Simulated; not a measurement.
# Li4Cd2Ge2O8, r2SCAN: a self-consistent calculation at fixed positions

Program: an electronic-structure code (development build), plane waves with its own PAW datasets. The cell is a known structure type with other elements put in, at an estimated volume. It was generated, and needn't be a real material.

## Input

Lengths are in Å, energies in eV and positions fractional. Keys for the starting density, mixing and convergence are left out.

```yaml
crystal:
  lattice:
    - [6.597501, 0.0, 0.0]
    - [0.0, 5.609334, 0.0]
    - [0.0, 0.0, 5.192163]
  atoms:
    - { symbol: Li, position: [0.7503, 0.8312, 0.995] }
    - { symbol: Li, position: [0.7497, 0.1688, 0.495] }
    - { symbol: Li, position: [0.2497, 0.8312, 0.995] }
    - { symbol: Li, position: [0.2503, 0.1688, 0.495] }
    - { symbol: Cd, position: [0.5, 0.33172, 0.9968] }
    - { symbol: Cd, position: [0.0, 0.66828, 0.4968] }
    - { symbol: Ge, position: [0.0, 0.3209, 0.9851] }
    - { symbol: Ge, position: [0.5, 0.6791, 0.4851] }
    - { symbol: O, position: [0.5, 0.6868, 0.1569] }
    - { symbol: O, position: [0.0, 0.3132, 0.6569] }
    - { symbol: O, position: [0.5, 0.3867, 0.5804] }
    - { symbol: O, position: [0.0, 0.6133, 0.0804] }
    - { symbol: O, position: [0.7887, 0.1799, 0.0979] }
    - { symbol: O, position: [0.7113, 0.8201, 0.5979] }
    - { symbol: O, position: [0.2113, 0.1799, 0.0979] }
    - { symbol: O, position: [0.2887, 0.8201, 0.5979] }
kpoints:
  mp_grid: { grid: [3, 3, 4], shift: [0.0, 0.5, 0.0] }
magnetization:
  spin_polarized: false
scf:
  occupations: { method: methfessel_paxton, width: 0.0994 }
  lower_state_search: "off"
hamiltonian:
  pseudopotentials: { kind: paw }
  xc: r2scan
basis:
  ecutwfc: 500
```

## Result

- Free energy: -30520.8314 eV per cell, -1907.5520 eV per atom (its zero depends on the PAW datasets)
- Energy extrapolated to zero smearing: -30520.8314 eV per cell
- Valence electrons: 128
- k-points at the start of the run: 12
- Spin: not polarised

Electrons near each atom are the smooth valence density's integral over a sphere (radii in Å: Li 1.40, Cd 1.40, Ge 1.40, O 0.95). The spheres may overlap, only waves up to 11 Å⁻¹ are summed, and the values aren't ionic charges.

| Atom | Electrons |
|---|---|
| Li 1 | 3.19 |
| Li 2 | 3.19 |
| Li 3 | 3.19 |
| Li 4 | 3.19 |
| Cd 5 | 18.85 |
| Cd 6 | 18.85 |
| Ge 7 | 15.67 |
| Ge 8 | 15.67 |
| O 9 | 5.84 |
| O 10 | 5.84 |
| O 11 | 5.81 |
| O 12 | 5.81 |
| O 13 | 5.82 |
| O 14 | 5.82 |
| O 15 | 5.82 |
| O 16 | 5.82 |

Long-wave Fourier components of the smooth valence density, as its integral over the cell times exp(-iG·r), in electrons:

| h k l | d, Å | Re | Im |
|---|---|---|---|
| 0 1 0 | 5.609 | -26.1 | 0.00 |
| 1 1 0 | 4.274 | 0.00 | 0.39 |
| 1 -1 0 | 4.274 | 0.00 | -0.39 |
| 1 0 1 | 4.080 | -2.25 | 2.17 |
| 1 0 -1 | 4.080 | -2.25 | -2.17 |
| 0 1 1 | 3.810 | 2.55 | -42.4 |
| 0 1 -1 | 3.810 | -2.55 | -42.4 |
| 1 1 1 | 3.300 | 2.74 | -1.28 |
| 1 1 -1 | 3.300 | 2.74 | 1.28 |
| 1 -1 1 | 3.300 | 2.74 | -1.28 |
| 1 -1 -1 | 3.300 | 2.74 | 1.28 |
| 2 0 0 | 3.299 | 42.6 | 0.00 |
| 2 1 0 | 2.844 | -41.1 | 0.00 |
| 2 -1 0 | 2.844 | -41.1 | 0.00 |

This state isn't known to be the ground state.
